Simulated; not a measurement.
# Li2P2H4O4, PBE: a self-consistent calculation at fixed positions

Program: an electronic-structure code (development build), plane waves with its own PAW datasets. The cell is strained, with displaced atoms. It was generated, and needn't be a real material.

## Input

Lengths are in Å, energies in eV and positions fractional. Keys for the starting density, mixing and convergence are left out.

```yaml
crystal:
  lattice:
    - [-0.005495, 5.278798, -0.003501]
    - [4.644757, -2.64424, -0.004287]
    - [2.042383, 0.001975, -6.183787]
  atoms:
    - { symbol: Li, position: [0.241814, 0.992515, 0.993554] }
    - { symbol: Li, position: [0.748071, 0.99277, 0.996539] }
    - { symbol: P, position: [0.818711, 0.621121, 0.728859] }
    - { symbol: P, position: [0.20115, 0.393025, 0.260455] }
    - { symbol: H, position: [0.635526, 0.676029, 0.588182] }
    - { symbol: H, position: [0.982212, 0.31136, 0.418189] }
    - { symbol: H, position: [0.343301, 0.307276, 0.41961] }
    - { symbol: H, position: [0.021364, 0.683716, 0.577191] }
    - { symbol: O, position: [0.926664, 0.831361, 0.862559] }
    - { symbol: O, position: [0.079649, 0.155703, 0.149364] }
    - { symbol: O, position: [0.634107, 0.27635, 0.842169] }
    - { symbol: O, position: [0.354562, 0.708753, 0.156469] }
kpoints:
  mp_grid: { grid: [4, 4, 3], shift: [0.0, 0.5, 0.0] }
magnetization:
  spin_polarized: false
scf:
  occupations: { method: fermi_dirac }
  lower_state_search: "off"
hamiltonian:
  pseudopotentials: { kind: paw }
  xc: pbe
basis:
  ecutwfc: 420
```

## Result

- Free energy: -4259.6767 eV per cell, -354.9731 eV per atom (its zero depends on the PAW datasets)
- Energy extrapolated to zero smearing: -4259.6767 eV per cell
- Valence electrons: 44
- k-points at the start of the run: 24
- Spin: not polarised

Electrons near each atom are the smooth valence density's integral over a sphere (radii in Å: Li 1.40, P 1.39, H 0.66, O 0.95). The spheres may overlap, only waves up to 11 Å⁻¹ are summed, and the values aren't ionic charges.

| Atom | Electrons |
|---|---|
| Li 1 | 4.04 |
| Li 2 | 3.77 |
| P 3 | 7.89 |
| P 4 | 8.66 |
| H 5 | 0.78 |
| H 6 | 0.84 |
| H 7 | 0.81 |
| H 8 | 0.86 |
| O 9 | 5.94 |
| O 10 | 5.93 |
| O 11 | 5.88 |
| O 12 | 6.04 |

Long-wave Fourier components of the smooth valence density, as its integral over the cell times exp(-iG·r), in electrons:

| h k l | d, Å | Re | Im |
|---|---|---|---|
| 0 0 1 | 6.181 | 14.4 | -0.12 |
| 1 -1 0 | 4.533 | 5.53 | -0.48 |
| 1 0 0 | 4.524 | 5.55 | -0.64 |
| 0 1 0 | 4.406 | 2.27 | 0.36 |
| 0 1 1 | 4.281 | 4.70 | 0.75 |
| 1 -1 -1 | 3.973 | -15.1 | 0.31 |
| 1 0 1 | 3.971 | -14.3 | -0.42 |
| 1 -1 1 | 3.404 | 15.8 | -0.88 |
| 1 0 -1 | 3.397 | 15.4 | 0.09 |
| 0 1 -1 | 3.150 | 9.42 | 0.30 |
| 0 0 2 | 3.091 | -3.83 | 0.18 |
| 0 1 2 | 3.016 | 8.64 | 1.28 |
| 1 0 2 | 2.771 | -8.50 | 0.43 |
| 1 -1 -2 | 2.769 | -9.35 | -0.05 |

This state isn't known to be the ground state.
